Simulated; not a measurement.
# RbMn, a composed functional: a self-consistent calculation at fixed positions

Program: an electronic-structure code (development build), plane waves with its own PAW datasets. The cell is a known structure type with other elements put in, at an estimated volume. It was generated, and needn't be a real material.

## Input

Lengths are in Å, energies in eV and positions fractional. Keys for the starting density, mixing and convergence are left out.

```yaml
crystal:
  lattice:
    - [3.9310379, 0.0, 0.0]
    - [0.0, 3.9310379, 0.0]
    - [0.0, 0.0, 3.9310379]
  atoms:
    - { symbol: Rb, position: [0.0, 0.0, 0.0], spin: 0.0 }
    - { symbol: Mn, position: [0.5, 0.5, 0.5], spin: 4.5 }
kpoints:
  mp_grid: { grid: [3, 3, 3], shift: [0, 0, 0] }
magnetization:
  spin_polarized: true
scf:
  occupations: { method: fermi_dirac }
hamiltonian:
  pseudopotentials: { kind: paw }
  xc:
    exchange: pbe
    correlation: pbe
    exx: { coeff: 0.398, omega: 0.113 }
basis:
  ecutwfc: 420
```

## Result

The hybrid ran on the mesh above. Its free energy and density were then corrected to a 5×5×5 mesh, by adding the change that a PBE run showed between the two meshes.

- Free energy: -7167.1814 eV per cell, -3583.5907 eV per atom (its zero depends on the PAW datasets)
- Valence electrons: 24
- Spin: collinear
- Total spin moment of the cell: about 4.1 μB

Electrons near each atom are the smooth valence density's integral over a sphere (radii in Å: Rb 1.40, Mn 1.40). The spheres may overlap, only waves up to 11 Å⁻¹ are summed, and the values aren't ionic charges. The spin moments are the program's own, from other spheres that don't overlap.

| Atom | Electrons | Spin moment, μB |
|---|---|---|
| Rb 1 | 7.55 | -0.14 |
| Mn 2 | 13.72 | 4.58 |

Long-wave Fourier components of the smooth valence density, as its integral over the cell times exp(-iG·r), in electrons:

| h k l | d, Å | Re | Im |
|---|---|---|---|
| 0 0 1 | 3.931 | -6.33 | 0.00 |
| 0 1 0 | 3.931 | -6.20 | 0.00 |
| 1 0 0 | 3.931 | -6.33 | 0.00 |
| 0 1 1 | 2.780 | 13.5 | 0.00 |
| 0 1 -1 | 2.780 | 13.5 | 0.00 |
| 1 0 1 | 2.780 | 13.6 | 0.00 |
| 1 0 -1 | 2.780 | 13.6 | 0.00 |
| 1 1 0 | 2.780 | 13.5 | 0.00 |
| 1 -1 0 | 2.780 | 13.5 | 0.00 |
| 1 1 1 | 2.270 | -5.85 | 0.00 |
| 1 1 -1 | 2.270 | -5.85 | 0.00 |
| 1 -1 1 | 2.270 | -5.85 | 0.00 |
| 1 -1 -1 | 2.270 | -5.85 | 0.00 |
| 0 0 2 | 1.966 | 9.24 | 0.00 |

This state isn't known to be the ground state.
